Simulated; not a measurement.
# Ta5Pd4Si4, LDA: a self-consistent calculation at fixed positions

Program: an electronic-structure code (development build), plane waves with its own PAW datasets. The cell is a known structure type with other elements put in, at an estimated volume. It was generated, and needn't be a real material.

## Input

Lengths are in Å, energies in eV and positions fractional. Keys for the starting density, mixing and convergence are left out.

```yaml
crystal:
  lattice:
    - [0.0, 0.0, 3.62199753]
    - [5.13141196, -5.13141196, 1.81099826]
    - [5.13141196, 5.13141196, -1.81099826]
  atoms:
    - { symbol: Ta, position: [0.0, 0.0, 0.0] }
    - { symbol: Ta, position: [0.37722, 0.93317, 0.68761] }
    - { symbol: Ta, position: [0.31039, 0.31239, 0.93317] }
    - { symbol: Ta, position: [0.62278, 0.06683, 0.31239] }
    - { symbol: Ta, position: [0.68961, 0.68761, 0.06683] }
    - { symbol: Pd, position: [0.11385, 0.2915, 0.5192] }
    - { symbol: Pd, position: [0.40535, 0.4808, 0.2915] }
    - { symbol: Pd, position: [0.88615, 0.7085, 0.4808] }
    - { symbol: Pd, position: [0.59465, 0.5192, 0.7085] }
    - { symbol: Si, position: [0.2434, 0.8174, 0.3042] }
    - { symbol: Si, position: [0.0608, 0.6958, 0.8174] }
    - { symbol: Si, position: [0.7566, 0.1826, 0.6958] }
    - { symbol: Si, position: [0.9392, 0.3042, 0.1826] }
kpoints:
  mp_grid: { grid: [5, 3, 3], shift: [0.0, 0.0, 0.0] }
magnetization:
  spin_polarized: false
scf:
  occupations: { method: fermi_dirac }
  lower_state_search: "off"
hamiltonian:
  pseudopotentials: { kind: paw }
  xc: lda
basis:
  ecutwfc: 420
```

## Result

- Free energy: -78234.4100 eV per cell, -6018.0315 eV per atom (its zero depends on the PAW datasets)
- Energy extrapolated to zero smearing: -78234.2915 eV per cell
- Valence electrons: 153
- k-points at the start of the run: 23
- Spin: not polarised

Electrons near each atom are the smooth valence density's integral over a sphere (radii in Å: Ta 1.40, Pd 1.40, Si 1.40). The spheres may overlap, only waves up to 11 Å⁻¹ are summed, and the values aren't ionic charges.

| Atom | Electrons |
|---|---|
| Ta 1 | 11.54 |
| Ta 2 | 11.33 |
| Ta 3 | 11.33 |
| Ta 4 | 11.33 |
| Ta 5 | 11.33 |
| Pd 6 | 17.73 |
| Pd 7 | 17.73 |
| Pd 8 | 17.73 |
| Pd 9 | 17.73 |
| Si 10 | 4.21 |
| Si 11 | 4.21 |
| Si 12 | 4.21 |
| Si 13 | 4.21 |

Long-wave Fourier components of the smooth valence density, as its integral over the cell times exp(-iG·r), in electrons:

| h k l | d, Å | Re | Im |
|---|---|---|---|
| 0 0 1 | 7.257 | -17.4 | 0.00 |
| 0 1 0 | 7.257 | -17.4 | 0.00 |
| 0 1 -1 | 5.131 | 10.4 | 0.00 |
| 0 1 1 | 5.131 | 10.4 | 0.00 |
| 0 0 2 | 3.628 | 5.29 | 0.00 |
| 0 2 0 | 3.628 | 5.29 | 0.00 |
| 1 0 -1 | 3.416 | -7.74 | 0.00 |
| 1 1 0 | 3.416 | -7.74 | 0.00 |
| 1 1 -1 | 3.416 | -7.74 | 0.00 |
| 1 0 0 | 3.416 | -7.74 | 0.00 |
| 0 1 -2 | 3.245 | 2.78 | 0.00 |
| 0 2 -1 | 3.245 | 15.3 | 0.00 |
| 0 1 2 | 3.245 | 15.3 | 0.00 |
| 0 2 1 | 3.245 | 2.78 | 0.00 |

This state isn't known to be the ground state.
